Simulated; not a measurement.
# Bi3MgK, a composed functional: a self-consistent calculation at fixed positions

Program: an electronic-structure code (development build), plane waves with its own PAW datasets. The cell is a known structure type with other elements put in, then strained and with its atoms displaced. It was generated, and needn't be a real material.

## Input

Lengths are in Å, energies in eV and positions fractional. Keys for the starting density, mixing and convergence are left out.

```yaml
crystal:
  lattice:
    - [5.091598, -0.000619, -0.00141]
    - [-0.000619, 5.086421, 0.000687]
    - [-0.00141, 0.000687, 5.077433]
  atoms:
    - { symbol: Bi, position: [0.998609, 0.498208, 0.489795] }
    - { symbol: Bi, position: [0.506077, 0.000759, 0.500644] }
    - { symbol: Bi, position: [0.497872, 0.502112, 0.00654] }
    - { symbol: Mg, position: [0.500929, 0.499829, 0.49906] }
    - { symbol: K, position: [0.004585, 0.01349, 0.990739] }
kpoints:
  mp_grid: { grid: [4, 4, 4], shift: [0.0, 0.0, 0.0] }
magnetization:
  spin_polarized: false
scf:
  occupations: { method: tetrahedron }
  lower_state_search: "off"
hamiltonian:
  pseudopotentials: { kind: paw }
  xc: { exchange: { rpw86: 0.84, b88: 0.16 }, correlation: lda }
basis:
  ecutwfc: 420
```

## Result

- Free energy: -41236.9023 eV per cell, -8247.3805 eV per atom (its zero depends on the PAW datasets)
- Valence electrons: 64
- k-points at the start of the run: 36
- Spin: not polarised

Electrons near each atom are the smooth valence density's integral over a sphere (radii in Å: Bi 1.40, Mg 1.40, K 1.40). The spheres may overlap, only waves up to 11 Å⁻¹ are summed, and the values aren't ionic charges.

| Atom | Electrons |
|---|---|
| Bi 1 | 13.06 |
| Bi 2 | 13.06 |
| Bi 3 | 13.06 |
| Mg 4 | 9.83 |
| K 5 | 7.91 |

Long-wave Fourier components of the smooth valence density, as its integral over the cell times exp(-iG·r), in electrons:

| h k l | d, Å | Re | Im |
|---|---|---|---|
| 1 0 0 | 5.092 | -13.3 | 0.24 |
| 0 1 0 | 5.086 | -13.3 | -0.64 |
| 0 0 1 | 5.077 | -13.3 | -0.82 |
| 1 -1 0 | 3.599 | 4.06 | 0.86 |
| 1 1 0 | 3.598 | 4.03 | -0.48 |
| 1 0 -1 | 3.596 | 4.06 | -0.91 |
| 1 0 1 | 3.594 | 4.08 | -0.65 |
| 0 1 1 | 3.594 | 4.05 | 1.20 |
| 0 1 -1 | 3.593 | 4.00 | -1.62 |
| 1 -1 -1 | 2.937 | 21.1 | -0.14 |
| 1 1 -1 | 2.936 | 21.0 | -1.09 |
| 1 1 1 | 2.935 | 21.0 | -0.31 |
| 1 -1 1 | 2.935 | 21.0 | 0.64 |
| 2 0 0 | 2.546 | 30.1 | -0.53 |

This state isn't known to be the ground state.
